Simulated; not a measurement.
# NdSi2Ru2, PBE: a self-consistent calculation at fixed positions

Program: an electronic-structure code (development build), plane waves with its own PAW datasets. The cell is disordered. It was generated, and needn't be a real material.

## Input

Lengths are in Å, energies in eV and positions fractional. Keys for the starting density, mixing and convergence are left out.

```yaml
crystal:
  lattice:
    - [4.493692, 0.033528, -0.698735]
    - [-0.711142, 4.104502, 0.077196]
    - [-0.786803, 0.131048, 4.811167]
  atoms:
    - { symbol: Nd, position: [0.670361, 0.514872, 0.59745] }
    - { symbol: Si, position: [0.184807, 0.360244, 0.018177] }
    - { symbol: Si, position: [0.734824, 0.216375, 0.127928] }
    - { symbol: Ru, position: [0.292322, 0.933224, 0.774699] }
    - { symbol: Ru, position: [0.090474, 0.825874, 0.222926] }
kpoints:
  mp_grid: { grid: [4, 5, 4], shift: [0.0, 0.0, 0.0] }
magnetization:
  spin_polarized: false
scf:
  occupations: { method: fermi_dirac }
  lower_state_search: "off"
hamiltonian:
  pseudopotentials: { kind: paw }
  xc: pbe
basis:
  ecutwfc: 420
```

## Result

- Free energy: -20358.7238 eV per cell, -4071.7448 eV per atom (its zero depends on the PAW datasets)
- Energy extrapolated to zero smearing: -20358.4525 eV per cell
- Valence electrons: 54
- k-points at the start of the run: 42
- Spin: not polarised

Electrons near each atom are the smooth valence density's integral over a sphere (radii in Å: Nd 1.40, Si 1.40, Ru 1.40). The spheres may overlap, only waves up to 11 Å⁻¹ are summed, and the values aren't ionic charges.

| Atom | Electrons |
|---|---|
| Nd 1 | 11.74 |
| Si 2 | 4.04 |
| Si 3 | 3.83 |
| Ru 4 | 15.35 |
| Ru 5 | 15.38 |

Long-wave Fourier components of the smooth valence density, as its integral over the cell times exp(-iG·r), in electrons:

| h k l | d, Å | Re | Im |
|---|---|---|---|
| 0 0 1 | 4.634 | 0.12 | 3.72 |
| 1 0 0 | 4.274 | 3.39 | -10.2 |
| 0 1 0 | 4.109 | 6.71 | 12.9 |
| 1 0 -1 | 3.763 | 3.30 | 5.66 |
| 1 -1 0 | 3.212 | -4.20 | -22.7 |
| 0 1 1 | 3.110 | 10.6 | 0.39 |
| 0 1 -1 | 3.040 | 3.60 | -0.54 |
| 1 -1 -1 | 3.009 | -5.62 | 5.11 |
| 1 1 0 | 2.763 | 11.4 | -9.29 |
| 1 0 1 | 2.752 | 4.82 | -17.7 |
| 1 1 -1 | 2.588 | -15.6 | 8.65 |
| 1 -1 1 | 2.380 | -2.42 | -1.02 |
| 1 0 -2 | 2.359 | -9.35 | 12.2 |
| 0 0 2 | 2.317 | -11.9 | -4.57 |

This state isn't known to be the ground state.
